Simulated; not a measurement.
# Rh2F6, r2SCAN: a self-consistent calculation at fixed positions

Program: an electronic-structure code (development build), plane waves with its own PAW datasets. The cell is a known structure type with other elements put in, then strained and with its atoms displaced. It was generated, and needn't be a real material.

## Input

Lengths are in Å, energies in eV and positions fractional. Keys for the starting density, mixing and convergence are left out.

```yaml
crystal:
  lattice:
    - [0.007217, -2.751349, 4.00311]
    - [2.223473, -1.601091, -3.991643]
    - [3.118394, 1.577788, 3.985415]
  atoms:
    - { symbol: Rh, position: [0.067721, 0.965026, 0.976403] }
    - { symbol: Rh, position: [0.514922, 0.523053, 0.521014] }
    - { symbol: F, position: [0.411119, 0.896289, 0.761786] }
    - { symbol: F, position: [0.962536, 0.193066, 0.728586] }
    - { symbol: F, position: [0.819015, 0.585014, 0.775947] }
    - { symbol: F, position: [0.601062, 0.064571, 0.243067] }
    - { symbol: F, position: [0.924408, 0.769483, 0.227157] }
    - { symbol: F, position: [0.261326, 0.500023, 0.250823] }
kpoints:
  mp_grid: { grid: [5, 5, 4], shift: [0.5, 0.5, 0.5] }
magnetization:
  spin_polarized: false
scf:
  occupations: { method: fermi_dirac }
  lower_state_search: "off"
hamiltonian:
  pseudopotentials: { kind: paw }
  xc: r2scan
basis:
  ecutwfc: 500
```

## Result

- Free energy: -17679.0639 eV per cell, -2209.8830 eV per atom (its zero depends on the PAW datasets)
- Energy extrapolated to zero smearing: -17679.0087 eV per cell
- Valence electrons: 76
- k-points at the start of the run: 50
- Spin: not polarised

Electrons near each atom are the smooth valence density's integral over a sphere (radii in Å: Rh 1.40, F 0.96). The spheres may overlap, only waves up to 11 Å⁻¹ are summed, and the values aren't ionic charges.

| Atom | Electrons |
|---|---|
| Rh 1 | 18.02 |
| Rh 2 | 16.01 |
| F 3 | 7.06 |
| F 4 | 6.63 |
| F 5 | 6.78 |
| F 6 | 6.67 |
| F 7 | 6.93 |
| F 8 | 6.63 |

Long-wave Fourier components of the smooth valence density, as the integral over the cell of the density times exp(-iG·r), in electrons:

| h k l | d, Å | Re | Im |
|---|---|---|---|
| 0 0 1 | 4.524 | 1.68 | 3.51 |
| 1 0 0 | 4.039 | 2.37 | 0.08 |
| 0 1 0 | 4.034 | 1.71 | 9.17 |
| 1 -1 1 | 3.994 | 0.10 | -9.87 |
| 1 0 1 | 3.590 | 19.4 | -1.55 |
| 1 -1 0 | 3.574 | 14.7 | -3.45 |
| 0 1 -1 | 3.571 | 20.7 | 1.47 |
| 0 1 1 | 2.652 | 19.6 | 3.97 |
| 1 0 -1 | 2.647 | 20.0 | -6.61 |
| 1 -1 2 | 2.628 | 25.3 | -9.03 |
| 1 1 0 | 2.445 | 10.4 | -1.63 |
| 2 -1 1 | 2.429 | 3.71 | -13.4 |
| 1 -2 1 | 2.421 | -3.59 | -6.86 |
| 1 -1 -1 | 2.285 | -3.83 | -7.20 |

This state isn't known to be the ground state.
